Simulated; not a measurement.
# Ir4As12, a composed functional: a self-consistent calculation at fixed positions

Program: an electronic-structure code (development build), plane waves with its own PAW datasets. The cell matches entry 9016517 of the Crystallography Open Database, at 0.990 times its volume per atom.

## Input

Lengths are in Å, energies in eV and positions fractional. Keys for the starting density, mixing and convergence are left out.

```yaml
crystal:
  lattice:
    - [-4.219936, 4.219936, 4.219936]
    - [4.219936, -4.219936, 4.219936]
    - [4.219936, 4.219936, -4.219936]
  atoms:
    - { symbol: Ir, position: [0.5, 0.5, 0.5] }
    - { symbol: Ir, position: [0.0, 0.0, 0.5] }
    - { symbol: Ir, position: [0.5, 0.0, 0.0] }
    - { symbol: Ir, position: [0.0, 0.5, 0.0] }
    - { symbol: As, position: [0.4931, 0.1454, 0.3477] }
    - { symbol: As, position: [0.7977, 0.1454, 0.6523] }
    - { symbol: As, position: [0.5069, 0.8546, 0.6523] }
    - { symbol: As, position: [0.2023, 0.8546, 0.3477] }
    - { symbol: As, position: [0.3477, 0.4931, 0.1454] }
    - { symbol: As, position: [0.6523, 0.7977, 0.1454] }
    - { symbol: As, position: [0.6523, 0.5069, 0.8546] }
    - { symbol: As, position: [0.3477, 0.2023, 0.8546] }
    - { symbol: As, position: [0.1454, 0.3477, 0.4931] }
    - { symbol: As, position: [0.1454, 0.6523, 0.7977] }
    - { symbol: As, position: [0.8546, 0.6523, 0.5069] }
    - { symbol: As, position: [0.8546, 0.3477, 0.2023] }
kpoints:
  mp_grid: { grid: [3, 3, 3], shift: [0.5, 0.5, 0.5] }
magnetization:
  spin_polarized: false
scf:
  occupations: { method: cold, width: 0.2893 }
  lower_state_search: "off"
hamiltonian:
  pseudopotentials: { kind: paw }
  xc: { exchange: rpw86, correlation: lyp }
basis:
  ecutwfc: 420
```

## Result

- Free energy: -106657.4842 eV per cell, -6666.0928 eV per atom (its zero depends on the PAW datasets)
- Energy extrapolated to zero smearing: -106657.4842 eV per cell
- Valence electrons: 248
- k-points at the start of the run: 4
- Spin: not polarised

Electrons near each atom are the smooth valence density's integral over a sphere (radii in Å: Ir 1.40, As 1.40). The spheres may overlap, only waves up to 11 Å⁻¹ are summed, and the values aren't ionic charges.

| Atom | Electrons |
|---|---|
| Ir 1 | 16.37 |
| Ir 2 | 16.37 |
| Ir 3 | 16.37 |
| Ir 4 | 16.37 |
| As 5 | 14.39 |
| As 6 | 14.39 |
| As 7 | 14.39 |
| As 8 | 14.39 |
| As 9 | 14.39 |
| As 10 | 14.39 |
| As 11 | 14.39 |
| As 12 | 14.39 |
| As 13 | 14.39 |
| As 14 | 14.39 |
| As 15 | 14.39 |
| As 16 | 14.39 |

Long-wave Fourier components of the smooth valence density, as its integral over the cell times exp(-iG·r), in electrons:

| h k l | d, Å | Re | Im |
|---|---|---|---|
| 0 0 1 | 5.968 | -16.9 | 0.00 |
| 0 1 0 | 5.968 | -16.9 | 0.00 |
| 0 1 -1 | 5.968 | -16.9 | 0.00 |
| 1 0 0 | 5.968 | -16.9 | 0.00 |
| 1 0 -1 | 5.968 | -16.9 | 0.00 |
| 1 -1 0 | 5.968 | -16.9 | 0.00 |
| 1 -1 1 | 4.220 | -31.8 | 0.00 |
| 1 1 -1 | 4.220 | -31.8 | 0.00 |
| 1 -1 -1 | 4.220 | -31.8 | 0.00 |
| 1 0 1 | 3.446 | -18.0 | 0.00 |
| 0 1 1 | 3.446 | -18.0 | 0.00 |
| 0 1 -2 | 3.446 | -18.0 | 0.00 |
| 0 2 -1 | 3.446 | -18.0 | 0.00 |
| 1 0 -2 | 3.446 | -18.0 | 0.00 |

This state isn't known to be the ground state.
